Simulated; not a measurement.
# WC4N4, HSE06: a self-consistent calculation at fixed positions

Program: an electronic-structure code (development build), plane waves with its own PAW datasets. The system is an isolated atom, molecule or cluster in a periodic box.

## Input

Lengths are in Å, energies in eV and positions fractional. Keys for the starting density, mixing and convergence are left out.

```yaml
crystal:
  lattice:
    - [14.857285, 0.0, 0.0]
    - [0.0, 14.857285, 0.0]
    - [0.0, 0.0, 14.857285]
  atoms:
    - { symbol: W, position: [0.5, 0.5, 0.5], spin: 1 }
    - { symbol: C, position: [0.593245567, 0.593245567, 0.593245567] }
    - { symbol: "N", position: [0.638322867, 0.638322867, 0.638322867] }
    - { symbol: C, position: [0.593245567, 0.406754433, 0.406754433] }
    - { symbol: "N", position: [0.638322867, 0.361677133, 0.361677133] }
    - { symbol: C, position: [0.406754433, 0.593245567, 0.406754433] }
    - { symbol: "N", position: [0.361677133, 0.638322867, 0.361677133] }
    - { symbol: C, position: [0.406754433, 0.406754433, 0.593245567] }
    - { symbol: "N", position: [0.361677133, 0.361677133, 0.638322867] }
kpoints:
  mp_grid: { grid: [1, 1, 1], shift: [0, 0, 0] }
magnetization:
  spin_polarized: true
scf:
  occupations: { method: methfessel_paxton, width: 0.0178 }
hamiltonian:
  pseudopotentials: { kind: paw }
  xc: hse06
basis:
  ecutwfc: 420
```

## Result

- Free energy: -12912.1711 eV per cell, -1434.6857 eV per atom (its zero depends on the PAW datasets)
- Valence electrons: 50
- k-points at the start of the run: 1
- Spin: collinear
- Total spin moment of the cell: about 2.0 μB

Electrons near each atom are the smooth valence density's integral over a sphere (radii in Å: W 1.40, C 1.06, N 1.02). The spheres may overlap, only waves up to 11 Å⁻¹ are summed, and the values aren't ionic charges. The spin moments are the program's own, from other spheres that don't overlap.

| Atom | Electrons | Spin moment, μB |
|---|---|---|
| W 1 | 11.64 | 1.40 |
| C 2 | 4.54 | -0.03 |
| N 3 | 5.19 | 0.02 |
| C 4 | 4.54 | -0.03 |
| N 5 | 5.19 | 0.02 |
| C 6 | 4.54 | -0.03 |
| N 7 | 5.19 | 0.02 |
| C 8 | 4.54 | -0.03 |
| N 9 | 5.19 | 0.02 |

Long-wave Fourier components of the smooth valence density, as its integral over the cell times exp(-iG·r), in electrons:

| h k l | d, Å | Re | Im |
|---|---|---|---|
| 0 0 1 | 14.857 | -38.9 | 0.00 |
| 0 1 0 | 14.857 | -38.9 | 0.00 |
| 1 0 0 | 14.857 | -38.9 | 0.00 |
| 0 1 1 | 10.506 | 31.3 | 0.00 |
| 0 1 -1 | 10.506 | 31.3 | 0.00 |
| 1 0 1 | 10.506 | 31.3 | 0.00 |
| 1 0 -1 | 10.506 | 31.3 | 0.00 |
| 1 1 0 | 10.506 | 31.3 | 0.00 |
| 1 -1 0 | 10.506 | 31.3 | 0.00 |
| 1 1 1 | 8.578 | -26.0 | -11.3 |
| 1 1 -1 | 8.578 | -26.0 | 11.3 |
| 1 -1 1 | 8.578 | -26.0 | 11.3 |
| 1 -1 -1 | 8.578 | -26.0 | -11.3 |
| 0 0 2 | 7.429 | 14.1 | 0.00 |

This state isn't known to be the ground state.
